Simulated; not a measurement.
# Ga3LaNb2, PBE: a self-consistent calculation at fixed positions

Program: an electronic-structure code (development build), plane waves with its own PAW datasets. The cell is a known structure type with other elements put in, then strained and with its atoms displaced. It was generated, and needn't be a real material.

## Input

Lengths are in Å, energies in eV and positions fractional. Keys for the starting density, mixing and convergence are left out.

```yaml
crystal:
  lattice:
    - [5.644888, 0.042294, -0.028576]
    - [-2.785816, 4.850171, 0.051909]
    - [-0.022445, 0.03412, 4.25036]
  atoms:
    - { symbol: Ga, position: [0.423303, 0.940254, 0.519418] }
    - { symbol: Ga, position: [0.534159, 0.49771, 0.572453] }
    - { symbol: Ga, position: [0.98849, 0.539355, 0.401278] }
    - { symbol: La, position: [0.922799, 0.959318, 0.062579] }
    - { symbol: Nb, position: [0.320457, 0.652625, 0.041303] }
    - { symbol: Nb, position: [0.654504, 0.376522, 0.026022] }
kpoints:
  mp_grid: { grid: [4, 4, 4], shift: [0.0, 0.0, 0.5] }
magnetization:
  spin_polarized: false
scf:
  occupations: { method: fermi_dirac }
  lower_state_search: "off"
hamiltonian:
  pseudopotentials: { kind: paw }
  xc: pbe
basis:
  ecutwfc: 420
```

## Result

- Free energy: -26701.3514 eV per cell, -4450.2252 eV per atom (its zero depends on the PAW datasets)
- Energy extrapolated to zero smearing: -26701.2768 eV per cell
- Valence electrons: 76
- k-points at the start of the run: 32
- Spin: not polarised

Electrons near each atom are the smooth valence density's integral over a sphere (radii in Å: Ga 1.40, La 1.40, Nb 1.40). The spheres may overlap, only waves up to 11 Å⁻¹ are summed, and the values aren't ionic charges.

| Atom | Electrons |
|---|---|
| Ga 1 | 12.35 |
| Ga 2 | 12.65 |
| Ga 3 | 12.82 |
| La 4 | 8.38 |
| Nb 5 | 11.65 |
| Nb 6 | 11.74 |

Long-wave Fourier components of the smooth valence density, as its integral over the cell times exp(-iG·r), in electrons:

| h k l | d, Å | Re | Im |
|---|---|---|---|
| 1 0 0 | 4.916 | -13.3 | 0.61 |
| 0 1 0 | 4.870 | -17.6 | 9.69 |
| 1 -1 0 | 4.852 | -10.5 | -6.75 |
| 0 0 1 | 4.250 | -4.73 | -6.63 |
| 0 1 1 | 3.228 | 4.16 | -0.83 |
| 1 -1 -1 | 3.224 | 7.51 | -2.33 |
| 1 0 -1 | 3.217 | 5.40 | 14.2 |
| 1 0 1 | 3.213 | 5.66 | -7.11 |
| 0 1 -1 | 3.177 | -0.18 | -5.89 |
| 1 -1 1 | 3.170 | 7.86 | 12.8 |
| 1 1 0 | 2.833 | 9.21 | -4.76 |
| 2 -1 0 | 2.822 | 5.93 | 10.7 |
| 1 -2 0 | 2.796 | 5.08 | 12.2 |
| 2 0 0 | 2.458 | 16.1 | 5.73 |

This state isn't known to be the ground state.
